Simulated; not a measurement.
# Se4Mg2Ge4, r2SCAN: a self-consistent calculation at fixed positions

Program: an electronic-structure code (development build), plane waves with its own PAW datasets. The cell is a known structure type with other elements put in, at an estimated volume. It was generated, and needn't be a real material.

## Input

Lengths are in Å, energies in eV and positions fractional. Keys for the starting density, mixing and convergence are left out.

```yaml
crystal:
  lattice:
    - [7.100098, 0.0, 0.0]
    - [0.0, 7.100098, 0.0]
    - [0.0, 0.0, 4.101379]
  atoms:
    - { symbol: Se, position: [0.17864, 0.67864, 0.5] }
    - { symbol: Se, position: [0.32136, 0.17864, 0.5] }
    - { symbol: Se, position: [0.82136, 0.32136, 0.5] }
    - { symbol: Se, position: [0.67864, 0.82136, 0.5] }
    - { symbol: Mg, position: [0.0, 0.0, 0.0] }
    - { symbol: Mg, position: [0.5, 0.5, 0.0] }
    - { symbol: Ge, position: [0.37987, 0.87987, 0.0] }
    - { symbol: Ge, position: [0.12013, 0.37987, 0.0] }
    - { symbol: Ge, position: [0.62013, 0.12013, 0.0] }
    - { symbol: Ge, position: [0.87987, 0.62013, 0.0] }
kpoints:
  mp_grid: { grid: [3, 3, 5], shift: [0.5, 0.5, 0.0] }
magnetization:
  spin_polarized: false
scf:
  occupations: { method: fermi_dirac }
  lower_state_search: "off"
hamiltonian:
  pseudopotentials: { kind: paw }
  xc: r2scan
basis:
  ecutwfc: 500
```

## Result

- Free energy: -42976.0260 eV per cell, -4297.6026 eV per atom (its zero depends on the PAW datasets)
- Energy extrapolated to zero smearing: -42975.9541 eV per cell
- Valence electrons: 140
- k-points at the start of the run: 9
- Spin: not polarised

Electrons near each atom are the smooth valence density's integral over a sphere (radii in Å: Se 1.40, Mg 1.40, Ge 1.40). The spheres may overlap, only waves up to 11 Å⁻¹ are summed, and the values aren't ionic charges.

| Atom | Electrons |
|---|---|
| Se 1 | 14.95 |
| Se 2 | 14.95 |
| Se 3 | 14.95 |
| Se 4 | 14.95 |
| Mg 5 | 8.76 |
| Mg 6 | 8.76 |
| Ge 7 | 12.76 |
| Ge 8 | 12.76 |
| Ge 9 | 12.76 |
| Ge 10 | 12.76 |

Long-wave Fourier components of the smooth valence density, as its integral over the cell times exp(-iG·r), in electrons:

| h k l | d, Å | Re | Im |
|---|---|---|---|
| 1 1 0 | 5.021 | -18.8 | 0.00 |
| 1 -1 0 | 5.021 | -18.8 | 0.00 |
| 0 0 1 | 4.101 | 9.30 | 0.00 |
| 0 2 0 | 3.550 | -12.5 | 0.00 |
| 2 0 0 | 3.550 | -12.5 | 0.00 |
| 1 1 1 | 3.176 | 1.76 | 0.00 |
| 1 1 -1 | 3.176 | 1.76 | 0.00 |
| 1 -1 1 | 3.176 | 1.76 | 0.00 |
| 1 -1 -1 | 3.176 | 1.76 | 0.00 |
| 1 2 0 | 3.175 | -4.65 | 0.00 |
| 1 -2 0 | 3.175 | 4.65 | 0.00 |
| 2 1 0 | 3.175 | 4.65 | 0.00 |
| 2 -1 0 | 3.175 | -4.65 | 0.00 |
| 0 2 1 | 2.684 | 40.8 | 0.00 |

This state isn't known to be the ground state.
